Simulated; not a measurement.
# F6TiCa, r2SCAN with spin-orbit coupling: a self-consistent calculation at fixed positions

Program: an electronic-structure code (development build), plane waves with its own PAW datasets. The cell is a known structure type with other elements put in, at an estimated volume. It was generated, and needn't be a real material.

## Input

Lengths are in Å, energies in eV and positions fractional. Keys for the starting density, mixing and convergence are left out.

```yaml
crystal:
  lattice:
    - [0.0, 4.203354, 4.203354]
    - [4.203354, 0.0, 4.203354]
    - [4.203354, 4.203354, 0.0]
  atoms:
    - { symbol: F, position: [0.788, 0.212, 0.212] }
    - { symbol: F, position: [0.212, 0.788, 0.212] }
    - { symbol: F, position: [0.212, 0.788, 0.788] }
    - { symbol: F, position: [0.788, 0.212, 0.788] }
    - { symbol: F, position: [0.212, 0.212, 0.788] }
    - { symbol: F, position: [0.788, 0.788, 0.212] }
    - { symbol: Ti, position: [0.0, 0.0, 0.0], spin: 1, spin_axis: [0.70711, 0.70711, 0.0] }
    - { symbol: Ca, position: [0.5, 0.5, 0.5] }
kpoints:
  mp_grid: { grid: [4, 4, 4], shift: [0.0, 0.0, 0.0] }
magnetization:
  noncollinear: true
  spin_orbit: true
scf:
  occupations: { method: fermi_dirac }
hamiltonian:
  pseudopotentials: { kind: paw_fr }
  xc: r2scan
basis:
  ecutwfc: 500
```

## Result

- Free energy: -9195.8379 eV per cell, -1149.4797 eV per atom (its zero depends on the PAW datasets)
- Energy extrapolated to zero smearing: -9195.8379 eV per cell
- Valence electrons: 64
- k-points at the start of the run: 18
- Spin: spinor wavefunctions, with every site's spin moment under 0.01 μB

Electrons near each atom are the smooth valence density's integral over a sphere (radii in Å: F 0.96, Ti 1.40, Ca 1.40). The spheres may overlap, only waves up to 11 Å⁻¹ are summed, and the values aren't ionic charges.

| Atom | Electrons |
|---|---|
| F 1 | 6.80 |
| F 2 | 6.80 |
| F 3 | 6.80 |
| F 4 | 6.80 |
| F 5 | 6.80 |
| F 6 | 6.80 |
| Ti 7 | 13.73 |
| Ca 8 | 8.24 |

Long-wave Fourier components of the smooth valence density, as its integral over the cell times exp(-iG·r), in electrons:

| h k l | d, Å | Re | Im |
|---|---|---|---|
| 0 0 1 | 4.854 | 11.1 | 0.00 |
| 0 1 0 | 4.854 | 11.1 | 0.00 |
| 1 0 0 | 4.854 | 11.1 | 0.00 |
| 1 1 1 | 4.854 | 11.1 | 0.00 |
| 0 1 1 | 4.203 | 29.5 | 0.00 |
| 1 0 1 | 4.203 | 29.5 | 0.00 |
| 1 1 0 | 4.203 | 29.5 | 0.00 |
| 0 1 -1 | 2.972 | 3.99 | 0.00 |
| 1 0 -1 | 2.972 | 3.99 | 0.00 |
| 1 1 2 | 2.972 | 3.99 | 0.00 |
| 1 -1 0 | 2.972 | 3.99 | 0.00 |
| 1 2 1 | 2.972 | 3.99 | 0.00 |
| 2 1 1 | 2.972 | 3.99 | 0.00 |
| 1 1 -1 | 2.535 | -0.52 | 0.00 |

This state isn't known to be the ground state.
